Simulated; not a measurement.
# Si2CaCu2, PBE: a self-consistent calculation at fixed positions

Program: an electronic-structure code (development build), plane waves with its own PAW datasets. The cell is disordered. It was generated, and needn't be a real material.

## Input

Lengths are in Å, energies in eV and positions fractional. Keys for the starting density, mixing and convergence are left out.

```yaml
crystal:
  lattice:
    - [5.293055, 0.115156, -1.046532]
    - [0.388018, 4.805214, -0.375559]
    - [0.37577, 0.951647, 3.09315]
  atoms:
    - { symbol: Si, position: [0.356662, 0.080329, 0.544776] }
    - { symbol: Si, position: [0.176266, 0.818641, 0.109826] }
    - { symbol: Ca, position: [0.582258, 0.543909, 0.869779] }
    - { symbol: Cu, position: [0.099392, 0.360619, 0.923264] }
    - { symbol: Cu, position: [0.753234, 0.965344, 0.249207] }
kpoints:
  mp_grid: { grid: [4, 4, 6], shift: [0.5, 0.0, 0.0] }
magnetization:
  spin_polarized: false
scf:
  occupations: { method: fermi_dirac }
  lower_state_search: "off"
hamiltonian:
  pseudopotentials: { kind: paw }
  xc: pbe
basis:
  ecutwfc: 420
```

## Result

- Free energy: -16337.6960 eV per cell, -3267.5392 eV per atom (its zero depends on the PAW datasets)
- Energy extrapolated to zero smearing: -16337.6627 eV per cell
- Valence electrons: 56
- k-points at the start of the run: 48
- Spin: not polarised

Electrons near each atom are the smooth valence density's integral over a sphere (radii in Å: Si 1.40, Ca 1.40, Cu 1.40). The spheres may overlap, only waves up to 11 Å⁻¹ are summed, and the values aren't ionic charges.

| Atom | Electrons |
|---|---|
| Si 1 | 3.66 |
| Si 2 | 3.60 |
| Ca 3 | 8.73 |
| Cu 4 | 18.65 |
| Cu 5 | 18.53 |

Long-wave Fourier components of the smooth valence density, as its integral over the cell times exp(-iG·r), in electrons:

| h k l | d, Å | Re | Im |
|---|---|---|---|
| 1 0 0 | 5.337 | 6.94 | 6.56 |
| 0 1 0 | 4.669 | 1.54 | -6.18 |
| 1 1 0 | 3.772 | -13.7 | 6.28 |
| 1 -1 0 | 3.303 | 7.30 | 26.1 |
| 0 0 1 | 3.160 | 17.1 | -4.11 |
| 0 1 1 | 2.960 | -4.48 | -29.9 |
| 1 0 -1 | 2.838 | -7.94 | -6.62 |
| 2 0 0 | 2.669 | -7.42 | -16.6 |
| 1 0 1 | 2.614 | 22.6 | -3.92 |
| 1 -1 -1 | 2.592 | -5.31 | 11.3 |
| 1 1 1 | 2.585 | 9.28 | -6.43 |
| 2 1 0 | 2.463 | -26.0 | 6.98 |
| 0 1 -1 | 2.371 | -17.1 | 12.1 |
| 0 2 0 | 2.334 | 12.9 | 15.5 |

This state isn't known to be the ground state.
